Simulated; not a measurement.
# SnGdPd2, PBE: a self-consistent calculation at fixed positions

Program: an electronic-structure code (development build), plane waves with its own PAW datasets. The cell is a known structure type with other elements put in, then strained and with its atoms displaced. It was generated, and needn't be a real material.

## Input

Lengths are in Å, energies in eV and positions fractional. Keys for the starting density, mixing and convergence are left out.

```yaml
crystal:
  lattice:
    - [-0.002397, 3.420983, 3.413029]
    - [3.426292, -0.001058, 3.41169]
    - [3.424533, 3.417886, 0.0007]
  atoms:
    - { symbol: Sn, position: [0.024861, 0.986418, 0.865235] }
    - { symbol: Gd, position: [0.430876, 0.490198, 0.558119] }
    - { symbol: Pd, position: [0.218158, 0.279915, 0.275775] }
    - { symbol: Pd, position: [0.748184, 0.805693, 0.766949] }
kpoints:
  mp_grid: { grid: [5, 5, 5], shift: [0.5, 0.5, 0.0] }
magnetization:
  spin_polarized: false
scf:
  occupations: { method: fermi_dirac }
  lower_state_search: "off"
hamiltonian:
  pseudopotentials: { kind: paw }
  xc: pbe
basis:
  ecutwfc: 420
```

## Result

- Free energy: -29295.3931 eV per cell, -7323.8483 eV per atom (its zero depends on the PAW datasets)
- Energy extrapolated to zero smearing: -29294.9703 eV per cell
- Valence electrons: 68
- k-points at the start of the run: 63
- Spin: not polarised

Electrons near each atom are the smooth valence density's integral over a sphere (radii in Å: Sn 1.40, Gd 1.40, Pd 1.40). The spheres may overlap, only waves up to 11 Å⁻¹ are summed, and the values aren't ionic charges.

| Atom | Electrons |
|---|---|
| Sn 1 | 12.77 |
| Gd 2 | 16.07 |
| Pd 3 | 17.46 |
| Pd 4 | 17.58 |

Long-wave Fourier components of the smooth valence density, as its integral over the cell times exp(-iG·r), in electrons:

| h k l | d, Å | Re | Im |
|---|---|---|---|
| 1 0 0 | 3.951 | 0.85 | -6.68 |
| 0 1 0 | 3.949 | -0.68 | -0.55 |
| 1 1 1 | 3.947 | -9.55 | 6.51 |
| 0 0 1 | 3.946 | -6.16 | 12.1 |
| 0 1 1 | 3.427 | -7.05 | 13.9 |
| 1 0 1 | 3.420 | -6.95 | 7.35 |
| 1 1 0 | 3.412 | -5.60 | 9.05 |
| 1 -1 0 | 2.422 | 32.0 | 8.48 |
| 1 1 2 | 2.419 | 25.0 | -3.45 |
| 1 0 -1 | 2.418 | 27.7 | 5.07 |
| 1 2 1 | 2.418 | 28.1 | -3.40 |
| 2 1 1 | 2.416 | 30.5 | 4.75 |
| 0 1 -1 | 2.415 | 31.1 | -3.50 |
| 1 -1 -1 | 2.066 | -3.19 | -9.80 |

This state isn't known to be the ground state.
